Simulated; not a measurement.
# SrZrO3, PBE: a self-consistent calculation at fixed positions

Program: an electronic-structure code (development build), plane waves with its own PAW datasets. The cell is strained, with displaced atoms. It was generated, and needn't be a real material.

## Input

Lengths are in Å, energies in eV and positions fractional. Keys for the starting density, mixing and convergence are left out.

```yaml
crystal:
  lattice:
    - [4.09764, -0.010825, -0.009373]
    - [-0.010825, 4.117433, -0.010097]
    - [-0.009373, -0.010097, 4.117651]
  atoms:
    - { symbol: Sr, position: [0.998065, 0.962739, 0.003649] }
    - { symbol: Zr, position: [0.480194, 0.479139, 0.524466] }
    - { symbol: O, position: [0.537662, 0.472955, 0.993846] }
    - { symbol: O, position: [0.000904, 0.507284, 0.543738] }
    - { symbol: O, position: [0.470217, 0.954768, 0.482302] }
kpoints:
  mp_grid: { grid: [5, 5, 5], shift: [0.0, 0.0, 0.0] }
magnetization:
  spin_polarized: false
scf:
  occupations: { method: fermi_dirac }
  lower_state_search: "off"
hamiltonian:
  pseudopotentials: { kind: paw }
  xc: pbe
basis:
  ecutwfc: 420
```

## Result

- Free energy: -9438.7880 eV per cell, -1887.7576 eV per atom (its zero depends on the PAW datasets)
- Energy extrapolated to zero smearing: -9438.7880 eV per cell
- Valence electrons: 40
- k-points at the start of the run: 63
- Spin: not polarised

Electrons near each atom are the smooth valence density's integral over a sphere (radii in Å: Sr 1.40, Zr 1.40, O 0.95). The spheres may overlap, only waves up to 11 Å⁻¹ are summed, and the values aren't ionic charges.

| Atom | Electrons |
|---|---|
| Sr 1 | 7.99 |
| Zr 2 | 10.81 |
| O 3 | 5.76 |
| O 4 | 5.77 |
| O 5 | 5.76 |

Long-wave Fourier components of the smooth valence density, as the integral over the cell of the density times exp(-iG·r), in electrons:

| h k l | d, Å | Re | Im |
|---|---|---|---|
| 0 0 1 | 4.118 | -6.56 | 2.13 |
| 0 1 0 | 4.117 | -7.11 | 1.29 |
| 1 0 0 | 4.098 | -6.55 | -0.67 |
| 0 1 -1 | 2.919 | 5.31 | 2.42 |
| 1 -1 0 | 2.912 | 5.22 | -2.54 |
| 1 0 -1 | 2.911 | 5.77 | 2.11 |
| 0 1 1 | 2.904 | 5.79 | -3.29 |
| 1 0 1 | 2.898 | 5.70 | 3.24 |
| 1 1 0 | 2.897 | 5.81 | 0.42 |
| 1 -1 1 | 2.378 | 9.88 | -2.29 |
| 1 -1 -1 | 2.377 | 9.62 | -2.55 |
| 1 1 -1 | 2.377 | 10.2 | 0.90 |
| 1 1 1 | 2.362 | 9.32 | 1.04 |
| 0 0 2 | 2.059 | 14.7 | -1.83 |

This state isn't known to be the ground state.
